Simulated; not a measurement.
# S2Ta, Hartree-Fock: a self-consistent calculation at fixed positions

Program: an electronic-structure code (development build), plane waves with its own PAW datasets. The cell is a known structure type with other elements put in, at an estimated volume. It was generated, and needn't be a real material.

## Input

Lengths are in Å, energies in eV and positions fractional. Keys for the starting density, mixing and convergence are left out.

```yaml
crystal:
  lattice:
    - [3.251522, 0.0, 0.0]
    - [-1.625761, 2.815901, 0.0]
    - [0.0, -1.877264, 6.057774]
  atoms:
    - { symbol: S, position: [0.25, 0.5, 0.75] }
    - { symbol: S, position: [0.75, 0.5, 0.25] }
    - { symbol: Ta, position: [0.0, 0.0, 0.0] }
kpoints:
  mp_grid: { grid: [4, 4, 2], shift: [0, 0, 0] }
magnetization:
  spin_polarized: false
scf:
  occupations: { method: fermi_dirac }
hamiltonian:
  pseudopotentials: { kind: paw }
  xc: hf
basis:
  ecutwfc: 420
```

## Result

The hybrid ran on the mesh above. Its free energy and density were then corrected to a 6×7×3 mesh, by adding the change that a PBE run showed between the two meshes.

- Free energy: -11583.6107 eV per cell, -3861.2036 eV per atom (its zero depends on the PAW datasets)
- Valence electrons: 25
- k-points at the start of the run: 14
- Spin: not polarised

Electrons near each atom are the smooth valence density's integral over a sphere (radii in Å: S 1.32, Ta 1.40). The spheres may overlap, only waves up to 11 Å⁻¹ are summed, and the values aren't ionic charges.

| Atom | Electrons |
|---|---|
| S 1 | 5.68 |
| S 2 | 5.68 |
| Ta 3 | 11.35 |

Long-wave Fourier components of the smooth valence density, as its integral over the cell times exp(-iG·r), in electrons:

| h k l | d, Å | Re | Im |
|---|---|---|---|
| 0 0 1 | 6.058 | 10.6 | 0.00 |
| 0 0 2 | 3.029 | 1.07 | 0.00 |
| 1 0 0 | 2.783 | 5.86 | 0.00 |
| 1 -1 0 | 2.783 | 5.86 | 0.00 |
| 0 1 -1 | 2.783 | 5.87 | 0.00 |
| 0 1 0 | 2.690 | 1.28 | 0.00 |
| 1 0 -1 | 2.690 | 1.27 | 0.00 |
| 1 -1 1 | 2.690 | 1.27 | 0.00 |
| 0 1 -2 | 2.393 | 7.86 | 0.00 |
| 1 0 1 | 2.393 | 7.90 | 0.00 |
| 1 -1 -1 | 2.393 | 7.90 | 0.00 |
| 0 1 1 | 2.226 | 4.01 | 0.00 |
| 1 0 -2 | 2.226 | 3.98 | 0.00 |
| 1 -1 2 | 2.226 | 3.98 | 0.00 |

A later search on this cell and these settings reached a state 70 meV per atom lower, so the state above isn't the ground state.
